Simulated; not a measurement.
# LuO6RuBa, PBE: a self-consistent calculation at fixed positions

Program: an electronic-structure code (development build), plane waves with its own PAW datasets. The cell is a crystal's, with a point defect. It was generated, and needn't be a real material.

## Input

Lengths are in Å, energies in eV and positions fractional. Keys for the starting density, mixing and convergence are left out.

```yaml
crystal:
  lattice:
    - [0.001923, 4.168371, 4.185807]
    - [4.155621, 0.01079, 4.17694]
    - [4.174751, 4.178634, -0.00834]
  atoms:
    - { symbol: Lu, position: [0.041669, 0.01518, 0.967568] }
    - { symbol: O, position: [0.73889, 0.241949, 0.250402] }
    - { symbol: O, position: [0.217324, 0.734384, 0.29241] }
    - { symbol: O, position: [0.25401, 0.816215, 0.710547] }
    - { symbol: O, position: [0.737388, 0.307955, 0.729231] }
    - { symbol: O, position: [0.275558, 0.245969, 0.740874] }
    - { symbol: O, position: [0.727954, 0.767985, 0.236867] }
    - { symbol: Ru, position: [0.539219, 0.485787, 0.486663] }
    - { symbol: Ba, position: [0.75196, 0.759992, 0.73544] }
kpoints:
  mp_grid: { grid: [4, 4, 4], shift: [0.0, 0.0, 0.0] }
magnetization:
  spin_polarized: false
scf:
  occupations: { method: gaussian, width: 0.1893 }
  lower_state_search: "off"
hamiltonian:
  pseudopotentials: { kind: paw }
  xc: pbe
basis:
  ecutwfc: 420
```

## Result

- Free energy: -29965.2566 eV per cell, -3329.4730 eV per atom (its zero depends on the PAW datasets)
- Energy extrapolated to zero smearing: -29965.1833 eV per cell
- Valence electrons: 87
- k-points at the start of the run: 36
- Spin: not polarised

Electrons near each atom are the smooth valence density's integral over a sphere (radii in Å: Lu 1.40, O 0.95, Ru 1.40, Ba 1.40). The spheres may overlap, only waves up to 11 Å⁻¹ are summed, and the values aren't ionic charges.

| Atom | Electrons |
|---|---|
| Lu 1 | 23.68 |
| O 2 | 5.56 |
| O 3 | 5.54 |
| O 4 | 5.61 |
| O 5 | 5.61 |
| O 6 | 5.64 |
| O 7 | 5.51 |
| Ru 8 | 15.20 |
| Ba 9 | 7.36 |

Long-wave Fourier components of the smooth valence density, as its integral over the cell times exp(-iG·r), in electrons:

| h k l | d, Å | Re | Im |
|---|---|---|---|
| 0 0 1 | 4.833 | 4.09 | 9.34 |
| 1 1 1 | 4.820 | 10.1 | -8.66 |
| 1 0 0 | 4.817 | 6.71 | 3.69 |
| 0 1 0 | 4.803 | 9.57 | 2.95 |
| 1 1 0 | 4.186 | 34.3 | -9.38 |
| 1 0 1 | 4.168 | 36.4 | -2.15 |
| 0 1 1 | 4.164 | 36.1 | 2.87 |
| 1 0 -1 | 2.958 | 18.2 | -7.65 |
| 2 1 1 | 2.954 | 19.1 | -10.7 |
| 1 1 2 | 2.953 | 20.8 | 2.42 |
| 0 1 -1 | 2.953 | 20.0 | -6.48 |
| 1 2 1 | 2.946 | 20.4 | -3.73 |
| 1 -1 0 | 2.938 | 20.5 | -9.61 |
| 1 1 -1 | 2.526 | -0.29 | -3.46 |

This state isn't known to be the ground state.
